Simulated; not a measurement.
# F6CdSn, LDA: a self-consistent calculation at fixed positions

Program: an electronic-structure code (development build), plane waves with its own PAW datasets. The cell matches entry 1537438 of the Crystallography Open Database, at 1.031 times its volume per atom.

## Input

Lengths are in Å, energies in eV and positions fractional. Keys for the starting density, mixing and convergence are left out.

```yaml
crystal:
  lattice:
    - [5.42458, 0.0, 0.0]
    - [-2.71229, 4.697828, 0.0]
    - [0.0, -3.131882, 4.872354]
  atoms:
    - { symbol: F, position: [0.421, 0.23, 0.249] }
    - { symbol: F, position: [0.019, 0.44, 0.249] }
    - { symbol: F, position: [0.809, 0.828, 0.249] }
    - { symbol: F, position: [0.579, 0.77, 0.751] }
    - { symbol: F, position: [0.981, 0.56, 0.751] }
    - { symbol: F, position: [0.191, 0.172, 0.751] }
    - { symbol: Cd, position: [0.5, 0.0, 0.5] }
    - { symbol: Sn, position: [0.0, 0.0, 0.0] }
kpoints:
  mp_grid: { grid: [4, 5, 4], shift: [0.0, 0.0, 0.5] }
magnetization:
  spin_polarized: false
scf:
  occupations: { method: fermi_dirac }
  lower_state_search: "off"
hamiltonian:
  pseudopotentials: { kind: paw }
  xc: lda
basis:
  ecutwfc: 420
```

## Result

- Free energy: -18760.0288 eV per cell, -2345.0036 eV per atom (its zero depends on the PAW datasets)
- Energy extrapolated to zero smearing: -18760.0288 eV per cell
- Valence electrons: 76
- k-points at the start of the run: 40
- Spin: not polarised

Electrons near each atom are the smooth valence density's integral over a sphere (radii in Å: F 0.96, Cd 1.40, Sn 1.40). The spheres may overlap, only waves up to 11 Å⁻¹ are summed, and the values aren't ionic charges.

| Atom | Electrons |
|---|---|
| F 1 | 6.62 |
| F 2 | 6.62 |
| F 3 | 6.62 |
| F 4 | 6.62 |
| F 5 | 6.62 |
| F 6 | 6.62 |
| Cd 7 | 18.25 |
| Sn 8 | 12.36 |

Long-wave Fourier components of the smooth valence density, as its integral over the cell times exp(-iG·r), in electrons:

| h k l | d, Å | Re | Im |
|---|---|---|---|
| 0 0 1 | 4.872 | -5.73 | 0.00 |
| 1 0 0 | 4.473 | 0.12 | 0.00 |
| 1 -1 0 | 4.473 | 0.12 | 0.00 |
| 0 1 -1 | 4.473 | 0.12 | 0.00 |
| 0 1 0 | 3.952 | 20.9 | 0.00 |
| 1 0 -1 | 3.952 | 20.9 | 0.00 |
| 1 -1 1 | 3.952 | 20.9 | 0.00 |
| 0 1 -2 | 2.884 | 24.4 | 0.00 |
| 1 0 1 | 2.884 | 24.4 | 0.00 |
| 1 -1 -1 | 2.884 | 24.4 | 0.00 |
| 2 -1 0 | 2.712 | 6.23 | 0.00 |
| 1 1 -1 | 2.712 | 6.23 | 0.00 |
| 1 -2 1 | 2.712 | 6.23 | 0.00 |
| 0 1 1 | 2.482 | -9.58 | 0.00 |

This state isn't known to be the ground state.
